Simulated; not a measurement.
# AgZn2Sm, PBE: a self-consistent calculation at fixed positions

Program: an electronic-structure code (development build), plane waves with its own PAW datasets. The cell is a known structure type with other elements put in, then strained and with its atoms displaced. It was generated, and needn't be a real material.

## Input

Lengths are in Å, energies in eV and positions fractional. Keys for the starting density, mixing and convergence are left out.

```yaml
crystal:
  lattice:
    - [0.002118, 3.579912, 3.584081]
    - [3.584068, -0.001639, 3.587838]
    - [3.575671, 3.575271, 0.006758]
  atoms:
    - { symbol: Ag, position: [0.972337, 0.988172, 0.038215] }
    - { symbol: Zn, position: [0.299528, 0.28544, 0.213211] }
    - { symbol: Zn, position: [0.761816, 0.717341, 0.756346] }
    - { symbol: Sm, position: [0.505942, 0.522129, 0.423157] }
kpoints:
  mp_grid: { grid: [4, 4, 4], shift: [0.5, 0.5, 0.0] }
magnetization:
  spin_polarized: false
scf:
  occupations: { method: fermi_dirac }
  lower_state_search: "off"
hamiltonian:
  pseudopotentials: { kind: paw }
  xc: pbe
basis:
  ecutwfc: 420
```

## Result

- Free energy: -22468.9836 eV per cell, -5617.2459 eV per atom (its zero depends on the PAW datasets)
- Energy extrapolated to zero smearing: -22468.5520 eV per cell
- Valence electrons: 59
- k-points at the start of the run: 32
- Spin: not polarised

Electrons near each atom are the smooth valence density's integral over a sphere (radii in Å: Ag 1.40, Zn 1.40, Sm 1.40). The spheres may overlap, only waves up to 11 Å⁻¹ are summed, and the values aren't ionic charges.

| Atom | Electrons |
|---|---|
| Ag 1 | 17.95 |
| Zn 2 | 11.15 |
| Zn 3 | 11.13 |
| Sm 4 | 13.70 |

Long-wave Fourier components of the smooth valence density, as its integral over the cell times exp(-iG·r), in electrons:

| h k l | d, Å | Re | Im |
|---|---|---|---|
| 0 1 0 | 4.139 | -0.03 | 2.72 |
| 1 1 1 | 4.136 | 8.41 | -3.69 |
| 1 0 0 | 4.133 | 1.57 | 3.48 |
| 0 0 1 | 4.126 | 7.55 | -8.56 |
| 1 1 0 | 3.583 | 6.55 | 5.19 |
| 0 1 1 | 3.579 | 5.09 | -0.48 |
| 1 0 1 | 3.578 | 4.83 | 5.24 |
| 1 2 1 | 2.536 | 31.8 | 0.51 |
| 2 1 1 | 2.533 | 31.4 | -0.35 |
| 1 -1 0 | 2.533 | 32.9 | -0.94 |
| 0 1 -1 | 2.531 | 30.4 | -2.29 |
| 1 1 2 | 2.528 | 30.7 | 2.38 |
| 1 0 -1 | 2.528 | 30.3 | -3.34 |
| 2 2 1 | 2.162 | -3.43 | 3.67 |

This state isn't known to be the ground state.
